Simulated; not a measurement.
# S2Cs4, PBE: a self-consistent calculation at fixed positions

Program: an electronic-structure code (development build), plane waves with its own PAW datasets. The cell is a known structure type with other elements put in, at an estimated volume. It was generated, and needn't be a real material.

## Input

Lengths are in Å, energies in eV and positions fractional. Keys for the starting density, mixing and convergence are left out.

```yaml
crystal:
  lattice:
    - [6.256013, 0.0, 0.0]
    - [-3.128006, 5.417869, 0.0]
    - [0.0, 0.0, 8.459261]
  atoms:
    - { symbol: S, position: [0.3333, 0.6667, 0.25] }
    - { symbol: S, position: [0.6666, 0.3333, 0.75] }
    - { symbol: Cs, position: [0.0, 0.0, 0.0] }
    - { symbol: Cs, position: [0.0, 0.0, 0.5] }
    - { symbol: Cs, position: [0.6667, 0.3333, 0.25] }
    - { symbol: Cs, position: [0.3334, 0.6667, 0.75] }
kpoints:
  mp_grid: { grid: [4, 4, 2], shift: [0.0, 0.0, 0.0] }
magnetization:
  spin_polarized: false
scf:
  occupations: { method: fermi_dirac }
  lower_state_search: "off"
hamiltonian:
  pseudopotentials: { kind: paw }
  xc: pbe
basis:
  ecutwfc: 420
```

## Result

- Free energy: -24492.4449 eV per cell, -4082.0742 eV per atom (its zero depends on the PAW datasets)
- Energy extrapolated to zero smearing: -24492.4448 eV per cell
- Valence electrons: 48
- k-points at the start of the run: 14
- Spin: not polarised

Electrons near each atom are the smooth valence density's integral over a sphere (radii in Å: S 1.32, Cs 1.40). The spheres may overlap, only waves up to 11 Å⁻¹ are summed, and the values aren't ionic charges.

| Atom | Electrons |
|---|---|
| S 1 | 5.11 |
| S 2 | 5.11 |
| Cs 3 | 6.67 |
| Cs 4 | 6.67 |
| Cs 5 | 6.68 |
| Cs 6 | 6.68 |

Long-wave Fourier components of the smooth valence density, as its integral over the cell times exp(-iG·r), in electrons:

| h k l | d, Å | Re | Im |
|---|---|---|---|
| 0 1 0 | 5.418 | 0.89 | 0.00 |
| 1 0 0 | 5.418 | 0.88 | 0.00 |
| 1 -1 0 | 5.418 | 0.88 | 0.00 |
| 0 1 1 | 4.562 | -1.38 | 0.00 |
| 0 1 -1 | 4.562 | 1.38 | 0.00 |
| 1 0 1 | 4.562 | 1.38 | -0.01 |
| 1 0 -1 | 4.562 | -1.38 | 0.01 |
| 1 -1 1 | 4.562 | -1.38 | 0.01 |
| 1 -1 -1 | 4.562 | 1.38 | -0.01 |
| 0 0 2 | 4.230 | -8.52 | 0.00 |
| 0 1 2 | 3.334 | 14.0 | 0.00 |
| 0 1 -2 | 3.334 | 14.0 | 0.00 |
| 1 0 2 | 3.334 | 14.0 | 0.00 |
| 1 0 -2 | 3.334 | 14.0 | 0.00 |

This state isn't known to be the ground state.
